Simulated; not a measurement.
# GaO2Cu, r2SCAN: a self-consistent calculation at fixed positions

Program: an electronic-structure code (development build), plane waves with its own PAW datasets. The cell is strained, with displaced atoms. It was generated, and needn't be a real material.

## Input

Lengths are in Å, energies in eV and positions fractional. Keys for the starting density, mixing and convergence are left out.

```yaml
crystal:
  lattice:
    - [0.785996, -1.341277, -2.628823]
    - [0.017557, 1.588994, -2.64963]
    - [5.219165, 1.351348, 2.594493]
  atoms:
    - { symbol: Ga, position: [0.49428, 0.524075, 0.507867] }
    - { symbol: O, position: [0.113867, 0.077147, 0.327348] }
    - { symbol: O, position: [0.904334, 0.848464, 0.68232] }
    - { symbol: Cu, position: [0.995516, 0.998396, 0.996399] }
kpoints:
  mp_grid: { grid: [7, 7, 3], shift: [0.5, 0.0, 0.0] }
magnetization:
  spin_polarized: false
scf:
  occupations: { method: fermi_dirac }
hamiltonian:
  pseudopotentials: { kind: paw }
  xc: r2scan
basis:
  ecutwfc: 500
```

## Result

- Free energy: -11559.2625 eV per cell, -2889.8156 eV per atom (its zero depends on the PAW datasets)
- Energy extrapolated to zero smearing: -11559.2624 eV per cell
- Valence electrons: 44
- k-points at the start of the run: 74
- Spin: not polarised

Electrons near each atom are the smooth valence density's integral over a sphere (radii in Å: Ga 1.40, O 0.95, Cu 1.40). The spheres may overlap, only waves up to 11 Å⁻¹ are summed, and the values aren't ionic charges.

| Atom | Electrons |
|---|---|
| Ga 1 | 12.66 |
| O 2 | 5.76 |
| O 3 | 5.81 |
| Cu 4 | 18.93 |

Long-wave Fourier components of the smooth valence density, as the integral over the cell of the density times exp(-iG·r), in electrons:

| h k l | d, Å | Re | Im |
|---|---|---|---|
| 0 0 1 | 5.732 | 1.18 | 1.09 |
| 0 0 2 | 2.866 | 17.7 | 0.12 |
| 1 1 -1 | 2.636 | 11.7 | 2.11 |
| 0 1 0 | 2.621 | 11.3 | 2.83 |
| 1 0 0 | 2.593 | 11.6 | -0.28 |
| 1 1 0 | 2.560 | 23.1 | -0.14 |
| 0 1 -1 | 2.530 | 23.4 | -0.45 |
| 1 0 -1 | 2.501 | 22.9 | 0.71 |
| 0 1 1 | 2.260 | 13.6 | -2.44 |
| 1 1 -2 | 2.258 | 14.0 | -1.72 |
| 1 0 1 | 2.245 | 13.7 | 1.09 |
| 1 1 1 | 2.122 | -1.55 | 1.01 |
| 0 1 -2 | 2.095 | -1.47 | -1.88 |
| 1 0 -2 | 2.077 | -1.55 | -1.20 |

This state isn't known to be the ground state.
